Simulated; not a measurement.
# Rb2NaCrF6, HSE06: a self-consistent calculation at fixed positions

Program: an electronic-structure code (development build), plane waves with its own PAW datasets. The cell is strained, with displaced atoms. It was generated, and needn't be a real material. It carries a charge of +1 e.

## Input

Lengths are in Å, energies in eV and positions fractional. Keys for the starting density, mixing and convergence are left out.

```yaml
crystal:
  lattice:
    - [0.143187, 4.215467, 4.139866]
    - [4.317168, -0.057379, 4.340433]
    - [4.222027, 4.320893, 0.037761]
  atoms:
    - { symbol: Rb, position: [0.250619, 0.245901, 0.25561] }
    - { symbol: Rb, position: [0.75462, 0.747388, 0.747998] }
    - { symbol: Na, position: [0.502109, 0.490002, 0.503058] }
    - { symbol: Cr, position: [0.003975, 0.003146, 0.997285] }
    - { symbol: F, position: [0.776241, 0.231285, 0.232643] }
    - { symbol: F, position: [0.232157, 0.769972, 0.223595] }
    - { symbol: F, position: [0.215657, 0.776439, 0.780747] }
    - { symbol: F, position: [0.770922, 0.236714, 0.764185] }
    - { symbol: F, position: [0.226711, 0.228846, 0.766853] }
    - { symbol: F, position: [0.772169, 0.778588, 0.225986] }
kpoints:
  mp_grid: { grid: [2, 2, 2], shift: [0, 0, 0] }
magnetization:
  spin_polarized: false
scf:
  occupations: { method: fermi_dirac, width: 0.0423 }
hamiltonian:
  pseudopotentials: { kind: paw }
  xc: hse06
total_charge: 1
basis:
  ecutwfc: 420
```

## Result

The hybrid ran on the mesh above. Its free energy and density were then corrected to a 4×4×4 mesh, by adding the change that a PBE run showed between the two meshes.

- Free energy: -16265.8697 eV per cell, -1626.5870 eV per atom (its zero depends on the PAW datasets)
- Valence electrons: 82
- k-points at the start of the run: 8
- Spin: not polarised

Electrons near each atom are the smooth valence density's integral over a sphere (radii in Å: Rb 1.40, Na 1.40, Cr 1.40, F 0.96). The spheres may overlap, only waves up to 11 Å⁻¹ are summed, and the values aren't ionic charges.

| Atom | Electrons |
|---|---|
| Rb 1 | 7.45 |
| Rb 2 | 7.44 |
| Na 3 | 8.35 |
| Cr 4 | 13.91 |
| F 5 | 6.70 |
| F 6 | 6.70 |
| F 7 | 6.71 |
| F 8 | 6.70 |
| F 9 | 6.71 |
| F 10 | 6.70 |

Long-wave Fourier components of the smooth valence density, as the integral over the cell of the density times exp(-iG·r), in electrons:

| h k l | d, Å | Re | Im |
|---|---|---|---|
| 0 1 0 | 5.029 | 8.97 | -0.86 |
| 1 1 1 | 4.941 | 9.13 | -0.58 |
| 0 0 1 | 4.877 | 8.52 | 0.34 |
| 1 0 0 | 4.719 | 9.46 | -0.07 |
| 1 0 1 | 4.294 | 19.2 | -0.24 |
| 1 1 0 | 4.214 | 19.5 | -0.29 |
| 0 1 1 | 4.193 | 19.6 | 1.19 |
| 0 1 -1 | 3.068 | 14.0 | 1.84 |
| 1 2 1 | 3.061 | 14.4 | 1.10 |
| 1 1 2 | 3.020 | 13.9 | 0.50 |
| 1 -1 0 | 2.981 | 13.7 | -1.22 |
| 2 1 1 | 2.951 | 13.6 | -0.76 |
| 1 0 -1 | 2.891 | 13.5 | -1.38 |
| 1 -1 1 | 2.612 | 1.52 | 0.61 |

This state isn't known to be the ground state. Spin polarisation was switched off, and a magnetic state may lie much lower.
